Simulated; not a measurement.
# SmCuGa3, PBE: a self-consistent calculation at fixed positions

Program: an electronic-structure code (development build), plane waves with its own PAW datasets. The cell is strained, with displaced atoms. It was generated, and needn't be a real material.

## Input

Lengths are in Å, energies in eV and positions fractional. Keys for the starting density, mixing and convergence are left out.

```yaml
crystal:
  lattice:
    - [-0.058951, 4.1046, 0.033947]
    - [4.234107, -0.058951, -0.045494]
    - [2.145524, 1.979586, -5.279202]
  atoms:
    - { symbol: Sm, position: [0.127235, 0.157039, 0.706786] }
    - { symbol: Cu, position: [0.56094, 0.554905, 0.975232] }
    - { symbol: Ga, position: [0.829814, 0.480262, 0.20165] }
    - { symbol: Ga, position: [0.428831, 0.909495, 0.196534] }
    - { symbol: Ga, position: [0.756306, 0.743202, 0.50582] }
kpoints:
  mp_grid: { grid: [5, 5, 4], shift: [0.0, 0.5, 0.0] }
magnetization:
  spin_polarized: false
scf:
  occupations: { method: fermi_dirac }
  lower_state_search: "off"
hamiltonian:
  pseudopotentials: { kind: paw }
  xc: pbe
basis:
  ecutwfc: 420
```

## Result

- Free energy: -26215.0407 eV per cell, -5243.0081 eV per atom (its zero depends on the PAW datasets)
- Energy extrapolated to zero smearing: -26214.6271 eV per cell
- Valence electrons: 74
- k-points at the start of the run: 51
- Spin: not polarised

Electrons near each atom are the smooth valence density's integral over a sphere (radii in Å: Sm 1.40, Cu 1.40, Ga 1.40). The spheres may overlap, only waves up to 11 Å⁻¹ are summed, and the values aren't ionic charges.

| Atom | Electrons |
|---|---|
| Sm 1 | 13.68 |
| Cu 2 | 19.13 |
| Ga 3 | 12.66 |
| Ga 4 | 12.27 |
| Ga 5 | 12.26 |

Long-wave Fourier components of the smooth valence density, as its integral over the cell times exp(-iG·r), in electrons:

| h k l | d, Å | Re | Im |
|---|---|---|---|
| 0 0 1 | 5.272 | 9.46 | -6.19 |
| 0 1 1 | 3.957 | -4.88 | 3.89 |
| 0 1 0 | 3.899 | -11.2 | 11.1 |
| 1 0 0 | 3.845 | -11.4 | 13.2 |
| 1 0 1 | 3.803 | -8.26 | 7.79 |
| 1 -1 0 | 2.988 | 17.6 | -6.00 |
| 1 1 1 | 2.905 | 11.6 | -5.01 |
| 0 1 2 | 2.733 | -17.1 | 10.1 |
| 1 0 -1 | 2.691 | -23.6 | -7.47 |
| 0 1 -1 | 2.676 | -22.1 | -4.33 |
| 1 0 2 | 2.648 | -15.4 | 10.6 |
| 0 0 2 | 2.636 | 1.50 | -10.4 |
| 1 -1 -1 | 2.630 | 5.65 | -24.0 |
| 1 -1 1 | 2.570 | -7.72 | 19.8 |

This state isn't known to be the ground state.
